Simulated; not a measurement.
# PLiS4Ag, PBE: a self-consistent calculation at fixed positions

Program: an electronic-structure code (development build), plane waves with its own PAW datasets. The cell is a known structure type with other elements put in, then strained and with its atoms displaced. It was generated, and needn't be a real material.

## Input

Lengths are in Å, energies in eV and positions fractional. Keys for the starting density, mixing and convergence are left out.

```yaml
crystal:
  lattice:
    - [0.010551, 5.813159, -0.041035]
    - [5.841776, 0.010551, 0.011973]
    - [2.916864, 2.943729, -4.552065]
  atoms:
    - { symbol: P, position: [0.746251, 0.253765, 0.495199] }
    - { symbol: Li, position: [0.506102, 0.504756, 0.979483] }
    - { symbol: S, position: [0.415316, 0.919986, 0.715606] }
    - { symbol: S, position: [0.078942, 0.156151, 0.284129] }
    - { symbol: S, position: [0.861385, 0.367065, 0.715319] }
    - { symbol: S, position: [0.647675, 0.573763, 0.276848] }
    - { symbol: Ag, position: [0.000377, 0.001636, 0.008386] }
kpoints:
  mp_grid: { grid: [4, 4, 4], shift: [0.0, 0.0, 0.5] }
magnetization:
  spin_polarized: false
scf:
  occupations: { method: cold, width: 0.1003 }
  lower_state_search: "off"
hamiltonian:
  pseudopotentials: { kind: paw }
  xc: pbe
basis:
  ecutwfc: 420
```

## Result

- Free energy: -12161.6318 eV per cell, -1737.3760 eV per atom (its zero depends on the PAW datasets)
- Energy extrapolated to zero smearing: -12161.6344 eV per cell
- Valence electrons: 51
- k-points at the start of the run: 32
- Spin: not polarised

Electrons near each atom are the smooth valence density's integral over a sphere (radii in Å: P 1.39, Li 1.40, S 1.32, Ag 1.40). The spheres may overlap, only waves up to 11 Å⁻¹ are summed, and the values aren't ionic charges.

| Atom | Electrons |
|---|---|
| P 1 | 5.60 |
| Li 2 | 2.88 |
| S 3 | 5.42 |
| S 4 | 5.50 |
| S 5 | 5.38 |
| S 6 | 5.49 |
| Ag 7 | 18.13 |

Long-wave Fourier components of the smooth valence density, as its integral over the cell times exp(-iG·r), in electrons:

| h k l | d, Å | Re | Im |
|---|---|---|---|
| 1 0 1 | 4.926 | 14.0 | -6.85 |
| 0 1 0 | 4.921 | 13.0 | -6.19 |
| 0 1 1 | 4.903 | 13.1 | 5.06 |
| 1 0 0 | 4.864 | 13.9 | 5.81 |
| 0 0 1 | 4.537 | 11.3 | -0.67 |
| 1 1 1 | 4.128 | 14.1 | -0.39 |
| 1 -1 0 | 4.113 | 13.7 | -0.22 |
| 1 -1 1 | 3.067 | 16.8 | -10.2 |
| 1 1 2 | 3.064 | 16.4 | 9.13 |
| 1 1 0 | 3.043 | 16.0 | -10.5 |
| 1 -1 -1 | 3.028 | 16.2 | 10.2 |
| 0 2 1 | 2.921 | 6.78 | -0.44 |
| 2 0 1 | 2.906 | 6.50 | -0.54 |
| 1 0 2 | 2.699 | 9.69 | -1.16 |

This state isn't known to be the ground state.
